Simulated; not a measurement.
# Gd2Zn4, HSE06: a self-consistent calculation at fixed positions

Program: an electronic-structure code (development build), plane waves with its own PAW datasets. The cell is a known structure type with other elements put in, at an estimated volume. It was generated, and needn't be a real material.

## Input

Lengths are in Å, energies in eV and positions fractional. Keys for the starting density, mixing and convergence are left out.

```yaml
crystal:
  lattice:
    - [0.0, 4.174911, 4.174911]
    - [4.174911, 0.0, 4.174911]
    - [4.174911, 4.174911, 0.0]
  atoms:
    - { symbol: Gd, position: [0.0, 0.0, 0.0] }
    - { symbol: Gd, position: [0.25, 0.25, 0.25] }
    - { symbol: Zn, position: [0.625, 0.625, 0.625] }
    - { symbol: Zn, position: [0.125, 0.625, 0.625] }
    - { symbol: Zn, position: [0.625, 0.625, 0.125] }
    - { symbol: Zn, position: [0.625, 0.125, 0.625] }
kpoints:
  mp_grid: { grid: [2, 2, 2], shift: [0, 0, 0] }
magnetization:
  spin_polarized: false
scf:
  occupations: { method: fermi_dirac }
hamiltonian:
  pseudopotentials: { kind: paw }
  xc: hse06
basis:
  ecutwfc: 420
```

## Result

The hybrid ran on the mesh above. Its free energy and density were then corrected to a 4×4×4 mesh, by adding the change that a PBE run showed between the two meshes.

- Free energy: -31928.4028 eV per cell, -5321.4005 eV per atom (its zero depends on the PAW datasets)
- Valence electrons: 84
- Spin: not polarised

Electrons near each atom are the smooth valence density's integral over a sphere (radii in Å: Gd 1.40, Zn 1.40). The spheres may overlap, only waves up to 11 Å⁻¹ are summed, and the values aren't ionic charges.

| Atom | Electrons |
|---|---|
| Gd 1 | 15.79 |
| Gd 2 | 15.79 |
| Zn 3 | 11.05 |
| Zn 4 | 11.05 |
| Zn 5 | 11.05 |
| Zn 6 | 11.05 |

Long-wave Fourier components of the smooth valence density, as its integral over the cell times exp(-iG·r), in electrons:

| h k l | d, Å | Re | Im |
|---|---|---|---|
| 0 0 1 | 4.821 | -0.42 | 0.42 |
| 0 1 0 | 4.821 | -0.42 | 0.41 |
| 1 0 0 | 4.821 | -0.42 | 0.42 |
| 1 1 1 | 4.821 | -0.41 | -0.42 |
| 0 1 -1 | 2.952 | 20.9 | 0.00 |
| 1 0 -1 | 2.952 | 20.9 | 0.00 |
| 1 1 2 | 2.952 | 20.9 | 0.00 |
| 1 2 1 | 2.952 | 20.9 | 0.00 |
| 1 -1 0 | 2.952 | 20.9 | 0.00 |
| 2 1 1 | 2.952 | 20.9 | 0.00 |
| 0 1 2 | 2.518 | 19.8 | 19.8 |
| 0 2 1 | 2.518 | 19.8 | 19.8 |
| 1 0 2 | 2.518 | 19.8 | 19.8 |
| 1 1 -1 | 2.518 | 19.8 | -19.8 |

This state isn't known to be the ground state.
